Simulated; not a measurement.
# Sr6Ge4N4, r2SCAN: a self-consistent calculation at fixed positions

Program: an electronic-structure code (development build), plane waves with its own PAW datasets. The cell is strained, with displaced atoms. It was generated, and needn't be a real material.

## Input

Lengths are in Å, energies in eV and positions fractional. Keys for the starting density, mixing and convergence are left out.

```yaml
crystal:
  lattice:
    - [9.01361, -0.070757, 0.059908]
    - [-0.03042, 3.902371, -0.051093]
    - [-3.613031, -0.088527, 9.079591]
  atoms:
    - { symbol: Sr, position: [0.320964, 0.255416, 0.94663] }
    - { symbol: Sr, position: [0.676849, 0.735956, 0.061336] }
    - { symbol: Sr, position: [0.523725, 0.240624, 0.674562] }
    - { symbol: Sr, position: [0.467068, 0.766968, 0.336509] }
    - { symbol: Sr, position: [0.116242, 0.271212, 0.346368] }
    - { symbol: Sr, position: [0.878667, 0.750246, 0.642668] }
    - { symbol: Ge, position: [0.746283, 0.259508, 0.338068] }
    - { symbol: Ge, position: [0.250219, 0.764628, 0.646179] }
    - { symbol: Ge, position: [0.913594, 0.246389, 0.937735] }
    - { symbol: Ge, position: [0.085707, 0.745667, 0.051801] }
    - { symbol: "N", position: [0.676675, 0.253082, 0.506107] }
    - { symbol: "N", position: [0.324708, 0.730922, 0.479912] }
    - { symbol: "N", position: [0.568474, 0.257765, 0.172371] }
    - { symbol: "N", position: [0.429127, 0.744696, 0.825523] }
kpoints:
  mp_grid: { grid: [2, 5, 2], shift: [0.0, 0.5, 0.0] }
magnetization:
  spin_polarized: false
scf:
  occupations: { method: fermi_dirac }
  lower_state_search: "off"
hamiltonian:
  pseudopotentials: { kind: paw }
  xc: r2scan
basis:
  ecutwfc: 500
```

## Result

- Free energy: -40092.2664 eV per cell, -2863.7333 eV per atom (its zero depends on the PAW datasets)
- Energy extrapolated to zero smearing: -40092.2157 eV per cell
- Valence electrons: 136
- k-points at the start of the run: 12
- Spin: not polarised

Electrons near each atom are the smooth valence density's integral over a sphere (radii in Å: Sr 1.40, Ge 1.40, N 1.02). The spheres may overlap, only waves up to 11 Å⁻¹ are summed, and the values aren't ionic charges.

| Atom | Electrons |
|---|---|
| Sr 1 | 8.10 |
| Sr 2 | 8.12 |
| Sr 3 | 8.12 |
| Sr 4 | 8.21 |
| Sr 5 | 8.03 |
| Sr 6 | 8.01 |
| Ge 7 | 13.50 |
| Ge 8 | 13.33 |
| Ge 9 | 12.97 |
| Ge 10 | 12.98 |
| N 11 | 4.78 |
| N 12 | 4.82 |
| N 13 | 4.89 |
| N 14 | 4.81 |

Long-wave Fourier components of the smooth valence density, as the integral over the cell of the density times exp(-iG·r), in electrons:

| h k l | d, Å | Re | Im |
|---|---|---|---|
| 0 0 1 | 9.101 | 2.08 | -0.81 |
| 1 0 0 | 8.395 | -2.90 | -0.35 |
| 1 0 -1 | 7.730 | 2.01 | 0.02 |
| 1 0 1 | 5.286 | 27.4 | 1.17 |
| 1 0 -2 | 4.798 | 22.0 | -2.52 |
| 0 0 2 | 4.551 | 12.4 | 0.77 |
| 2 0 -1 | 4.482 | 40.1 | -2.14 |
| 2 0 0 | 4.198 | -6.32 | 0.31 |
| 0 1 0 | 3.901 | -1.13 | -0.05 |
| 2 0 -2 | 3.865 | 13.2 | -1.35 |
| 0 1 -1 | 3.619 | 10.7 | -3.53 |
| 1 -1 0 | 3.571 | -27.8 | -1.01 |
| 0 1 1 | 3.553 | -11.8 | 0.76 |
| 1 1 0 | 3.506 | 26.4 | -0.65 |

This state isn't known to be the ground state.
